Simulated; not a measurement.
# In4La2, a composed functional: a self-consistent calculation at fixed positions

Program: an electronic-structure code (development build), plane waves with its own PAW datasets. The cell is a known structure type with other elements put in, at an estimated volume. It was generated, and needn't be a real material.

## Input

Lengths are in Å, energies in eV and positions fractional. Keys for the starting density, mixing and convergence are left out.

```yaml
crystal:
  lattice:
    - [4.963706, 0.0, 0.0]
    - [-2.481853, 4.298699, 0.0]
    - [0.0, 0.0, 7.851136]
  atoms:
    - { symbol: In, position: [0.3333, 0.6667, 0.454] }
    - { symbol: In, position: [0.6666, 0.3333, 0.954] }
    - { symbol: In, position: [0.3333, 0.6667, 0.046] }
    - { symbol: In, position: [0.6667, 0.3334, 0.546] }
    - { symbol: La, position: [0.0, 0.0, 0.25] }
    - { symbol: La, position: [0.0, 0.0, 0.75] }
kpoints:
  mp_grid: { grid: [4, 4, 3], shift: [0.0, 0.0, 0.5] }
magnetization:
  spin_polarized: false
scf:
  occupations: { method: fermi_dirac }
  lower_state_search: "off"
hamiltonian:
  pseudopotentials: { kind: paw }
  xc: { exchange: { rpbe: 0.56, rpw86: 0.44 }, correlation: lda }
basis:
  ecutwfc: 420
```

## Result

- Free energy: -35410.6301 eV per cell, -5901.7717 eV per atom (its zero depends on the PAW datasets)
- Energy extrapolated to zero smearing: -35410.5371 eV per cell
- Valence electrons: 74
- k-points at the start of the run: 17
- Spin: not polarised

Electrons near each atom are the smooth valence density's integral over a sphere (radii in Å: In 1.40, La 1.40). The spheres may overlap, only waves up to 11 Å⁻¹ are summed, and the values aren't ionic charges.

| Atom | Electrons |
|---|---|
| In 1 | 11.61 |
| In 2 | 11.61 |
| In 3 | 11.61 |
| In 4 | 11.61 |
| La 5 | 8.28 |
| La 6 | 8.28 |

Long-wave Fourier components of the smooth valence density, as its integral over the cell times exp(-iG·r), in electrons:

| h k l | d, Å | Re | Im |
|---|---|---|---|
| 0 1 0 | 4.299 | -6.67 | 0.00 |
| 1 0 0 | 4.299 | -6.67 | 0.00 |
| 1 -1 0 | 4.299 | -6.67 | -0.01 |
| 0 0 2 | 3.926 | 19.5 | 0.00 |
| 0 1 1 | 3.771 | 8.96 | 0.00 |
| 0 1 -1 | 3.771 | -8.95 | 0.00 |
| 1 0 1 | 3.771 | -8.96 | 0.00 |
| 1 0 -1 | 3.771 | 8.95 | 0.00 |
| 1 -1 1 | 3.771 | 8.95 | 0.00 |
| 1 -1 -1 | 3.771 | -8.95 | 0.00 |
| 0 1 2 | 2.899 | -19.7 | 0.00 |
| 0 1 -2 | 2.899 | -19.7 | 0.00 |
| 1 0 2 | 2.899 | -19.7 | 0.00 |
| 1 0 -2 | 2.899 | -19.7 | 0.00 |

This state isn't known to be the ground state.
